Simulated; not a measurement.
# Hg8, PBE: a self-consistent calculation at fixed positions

Program: an electronic-structure code (development build), plane waves with its own PAW datasets. The cell is strained, with displaced atoms. It was generated, and needn't be a real material.

## Input

Lengths are in Å, energies in eV and positions fractional. Keys for the starting density, mixing and convergence are left out.

```yaml
crystal:
  lattice:
    - [1.746498, 5.10011, -2.265476]
    - [-3.493354, 2.035133, 4.519679]
    - [3.525544, 2.034926, 4.544699]
  atoms:
    - { symbol: Hg, position: [0.996355, 0.994146, 0.000964] }
    - { symbol: Hg, position: [0.001476, 0.509153, 0.968611] }
    - { symbol: Hg, position: [0.027889, 0.023581, 0.487714] }
    - { symbol: Hg, position: [0.49504, 0.00292, 0.739325] }
    - { symbol: Hg, position: [0.020793, 0.519764, 0.483747] }
    - { symbol: Hg, position: [0.505771, 0.482921, 0.763835] }
    - { symbol: Hg, position: [0.50504, 0.011139, 0.266866] }
    - { symbol: Hg, position: [0.514029, 0.509179, 0.252201] }
kpoints:
  mp_grid: { grid: [3, 3, 3], shift: [0.0, 0.0, 0.5] }
magnetization:
  spin_polarized: false
scf:
  occupations: { method: fermi_dirac }
  lower_state_search: "off"
hamiltonian:
  pseudopotentials: { kind: paw }
  xc: pbe
basis:
  ecutwfc: 420
```

## Result

- Free energy: -110507.2155 eV per cell, -13813.4019 eV per atom (its zero depends on the PAW datasets)
- Energy extrapolated to zero smearing: -110507.1767 eV per cell
- Valence electrons: 160
- k-points at the start of the run: 14
- Spin: not polarised

Electrons near each atom are the smooth valence density's integral over a sphere (radii in Å: Hg 1.40). The spheres may overlap, only waves up to 11 Å⁻¹ are summed, and the values aren't ionic charges.

| Atom | Electrons |
|---|---|
| Hg 1 | 18.54 |
| Hg 2 | 18.54 |
| Hg 3 | 18.55 |
| Hg 4 | 18.55 |
| Hg 5 | 18.54 |
| Hg 6 | 18.54 |
| Hg 7 | 18.56 |
| Hg 8 | 18.55 |

Long-wave Fourier components of the smooth valence density, as its integral over the cell times exp(-iG·r), in electrons:

| h k l | d, Å | Re | Im |
|---|---|---|---|
| 1 0 0 | 5.583 | -0.32 | -2.85 |
| 0 0 1 | 5.570 | -1.91 | 0.18 |
| 0 1 0 | 5.542 | 0.04 | -1.16 |
| 0 1 1 | 4.968 | -1.99 | -0.79 |
| 1 0 1 | 4.549 | 3.23 | 5.25 |
| 1 -1 0 | 4.524 | -0.13 | -5.49 |
| 1 1 1 | 3.717 | 2.44 | 0.14 |
| 1 -1 -1 | 3.706 | 1.91 | 2.15 |
| 1 0 -1 | 3.529 | 0.32 | 4.33 |
| 1 1 0 | 3.526 | -0.38 | 1.05 |
| 0 1 -1 | 3.351 | -4.44 | 3.79 |
| 1 -1 1 | 3.345 | 5.36 | -3.24 |
| 0 1 2 | 2.975 | 1.24 | -4.57 |
| 0 2 1 | 2.963 | -6.20 | 6.71 |

This state isn't known to be the ground state.
